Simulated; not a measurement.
# Be2, PBEsol: a self-consistent calculation at fixed positions

Program: an electronic-structure code (development build), plane waves with its own PAW datasets. The cell matches entry 9012023 of the Crystallography Open Database, at 1.010 times its volume per atom.

## Input

Lengths are in Å, energies in eV and positions fractional. Keys for the starting density, mixing and convergence are left out.

```yaml
crystal:
  lattice:
    - [2.32235861, 0.0, 0.0]
    - [-1.16117931, 2.01122596, 0.0]
    - [0.0, 0.0, 3.63172021]
  atoms:
    - { symbol: Be, position: [0.33333, 0.66667, 0.25] }
    - { symbol: Be, position: [0.66666, 0.33333, 0.75] }
kpoints:
  mp_grid: { grid: [9, 9, 5], shift: [0.0, 0.0, 0.5] }
magnetization:
  spin_polarized: false
scf:
  occupations: { method: gaussian, width: 0.0413 }
  lower_state_search: "off"
hamiltonian:
  pseudopotentials: { kind: paw }
  xc: pbesol
basis:
  ecutwfc: 420
```

## Result

- Free energy: -180.6820 eV per cell, -90.3410 eV per atom (its zero depends on the PAW datasets)
- Energy extrapolated to zero smearing: -180.6817 eV per cell
- Valence electrons: 4
- k-points at the start of the run: 36
- Spin: not polarised

Electrons near each atom are the smooth valence density's integral over a sphere (radii in Å: Be 1.31). The spheres may overlap, only waves up to 11 Å⁻¹ are summed, and the values aren't ionic charges.

| Atom | Electrons |
|---|---|
| Be 1 | 2.24 |
| Be 2 | 2.24 |

Long-wave Fourier components of the smooth valence density, as its integral over the cell times exp(-iG·r), in electrons:

| h k l | d, Å | Re | Im |
|---|---|---|---|
| 0 1 0 | 2.011 | -0.09 | 0.00 |
| 1 0 0 | 2.011 | -0.09 | 0.00 |
| 1 -1 0 | 2.011 | -0.09 | 0.00 |
| 0 0 2 | 1.816 | 0.05 | 0.00 |
| 0 1 1 | 1.759 | -0.08 | 0.00 |
| 0 1 -1 | 1.759 | 0.08 | 0.00 |
| 1 0 1 | 1.759 | 0.08 | 0.00 |
| 1 0 -1 | 1.759 | -0.08 | 0.00 |
| 1 -1 1 | 1.759 | -0.08 | 0.00 |
| 1 -1 -1 | 1.759 | 0.08 | 0.00 |
| 0 1 2 | 1.348 | -0.04 | 0.00 |
| 0 1 -2 | 1.348 | -0.04 | 0.00 |
| 1 0 2 | 1.348 | -0.04 | 0.00 |
| 1 0 -2 | 1.348 | -0.04 | 0.00 |

This state isn't known to be the ground state.
